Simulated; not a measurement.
# O3PbTi, a composed functional: a self-consistent calculation at fixed positions

Program: an electronic-structure code (development build), plane waves with its own PAW datasets. The cell matches entry 1521255 of the Crystallography Open Database, at 1.000 times its volume per atom.

## Input

Lengths are in Å, energies in eV and positions fractional. Keys for the starting density, mixing and convergence are left out.

```yaml
crystal:
  lattice:
    - [3.9039, 0.0, 0.0]
    - [0.0, 3.9039, 0.0]
    - [0.0, 0.0, 4.1348]
  atoms:
    - { symbol: O, position: [0.5, 0.0, 0.613] }
    - { symbol: O, position: [0.0, 0.5, 0.613] }
    - { symbol: O, position: [0.5, 0.5, 0.1339] }
    - { symbol: Pb, position: [0.0, 0.0, 0.0] }
    - { symbol: Ti, position: [0.5, 0.5, 0.5281] }
kpoints:
  mp_grid: { grid: [3, 3, 3], shift: [0, 0, 0] }
magnetization:
  spin_polarized: false
scf:
  occupations: { method: gaussian, width: 0.0481 }
hamiltonian:
  pseudopotentials: { kind: paw }
  xc: { preset: r2scan0, exx: 0.376 }
basis:
  ecutwfc: 500
```

## Result

The hybrid ran on the mesh above. Its free energy and density were then corrected to a 5×5×4 mesh, by adding the change that an r2SCAN run showed between the two meshes.

- Free energy: -16127.8482 eV per cell, -3225.5696 eV per atom (its zero depends on the PAW datasets)
- Valence electrons: 44
- k-points at the start of the run: 6
- Spin: not polarised

Electrons near each atom are the smooth valence density's integral over a sphere (radii in Å: O 0.95, Pb 1.40, Ti 1.40). The spheres may overlap, only waves up to 11 Å⁻¹ are summed, and the values aren't ionic charges.

| Atom | Electrons |
|---|---|
| O 1 | 5.79 |
| O 2 | 5.79 |
| O 3 | 5.88 |
| Pb 4 | 11.78 |
| Ti 5 | 12.40 |

Long-wave Fourier components of the smooth valence density, as its integral over the cell times exp(-iG·r), in electrons:

| h k l | d, Å | Re | Im |
|---|---|---|---|
| 0 0 1 | 4.135 | -3.48 | 4.41 |
| 0 1 0 | 3.904 | -4.28 | 0.00 |
| 1 0 0 | 3.904 | -4.28 | 0.00 |
| 0 1 1 | 2.839 | 10.8 | 2.06 |
| 0 1 -1 | 2.839 | 10.8 | -2.06 |
| 1 0 1 | 2.839 | 10.8 | 2.06 |
| 1 0 -1 | 2.839 | 10.8 | -2.06 |
| 1 1 0 | 2.760 | 9.11 | 0.00 |
| 1 -1 0 | 2.760 | 9.11 | 0.00 |
| 1 1 1 | 2.296 | 7.87 | -6.58 |
| 1 1 -1 | 2.296 | 7.87 | 6.58 |
| 1 -1 1 | 2.296 | 7.87 | -6.58 |
| 1 -1 -1 | 2.296 | 7.87 | 6.58 |
| 0 0 2 | 2.067 | 9.71 | -11.3 |

This state isn't known to be the ground state.
